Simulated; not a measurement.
# O3SrZr, a composed functional: a self-consistent calculation at fixed positions

Program: an electronic-structure code (development build), plane waves with its own PAW datasets. The cell is a known structure type with other elements put in, at an estimated volume. It was generated, and needn't be a real material.

## Input

Lengths are in Å, energies in eV and positions fractional. Keys for the starting density, mixing and convergence are left out.

```yaml
crystal:
  lattice:
    - [4.011195, 0.0, 0.0]
    - [0.0, 4.011195, 0.0]
    - [0.0, 0.0, 4.011195]
  atoms:
    - { symbol: O, position: [0.5, 0.0, 0.0] }
    - { symbol: O, position: [0.0, 0.5, 0.0] }
    - { symbol: O, position: [0.0, 0.0, 0.5] }
    - { symbol: Sr, position: [0.5, 0.5, 0.5] }
    - { symbol: Zr, position: [0.0, 0.0, 0.0] }
kpoints:
  mp_grid: { grid: [3, 3, 3], shift: [0, 0, 0] }
magnetization:
  spin_polarized: false
scf:
  occupations: { method: fermi_dirac }
hamiltonian:
  pseudopotentials: { kind: paw }
  xc: { exchange: pbe, correlation: pbe, exx: { coeff: 0.291 } }
basis:
  ecutwfc: 420
```

## Result

The hybrid ran on the mesh above. Its free energy and density were then corrected to a 5×5×5 mesh, by adding the change that a PBE run showed between the two meshes.

- Free energy: -9443.9551 eV per cell, -1888.7910 eV per atom (its zero depends on the PAW datasets)
- Valence electrons: 40
- k-points at the start of the run: 4
- Spin: not polarised

Electrons near each atom are the smooth valence density's integral over a sphere (radii in Å: O 0.95, Sr 1.40, Zr 1.40). The spheres may overlap, only waves up to 11 Å⁻¹ are summed, and the values aren't ionic charges.

| Atom | Electrons |
|---|---|
| O 1 | 5.86 |
| O 2 | 5.86 |
| O 3 | 5.86 |
| Sr 4 | 8.00 |
| Zr 5 | 10.97 |

Long-wave Fourier components of the smooth valence density, as its integral over the cell times exp(-iG·r), in electrons:

| h k l | d, Å | Re | Im |
|---|---|---|---|
| 0 0 1 | 4.011 | 6.80 | 0.00 |
| 0 1 0 | 4.011 | 6.80 | 0.00 |
| 1 0 0 | 4.011 | 6.80 | 0.00 |
| 0 1 1 | 2.836 | 5.38 | 0.00 |
| 0 1 -1 | 2.836 | 5.38 | 0.00 |
| 1 0 1 | 2.836 | 5.38 | 0.00 |
| 1 0 -1 | 2.836 | 5.38 | 0.00 |
| 1 1 0 | 2.836 | 5.38 | 0.00 |
| 1 -1 0 | 2.836 | 5.38 | 0.00 |
| 1 1 1 | 2.316 | -10.1 | 0.00 |
| 1 1 -1 | 2.316 | -10.1 | 0.00 |
| 1 -1 1 | 2.316 | -10.1 | 0.00 |
| 1 -1 -1 | 2.316 | -10.1 | 0.00 |
| 0 0 2 | 2.006 | 14.8 | 0.00 |

This state isn't known to be the ground state.
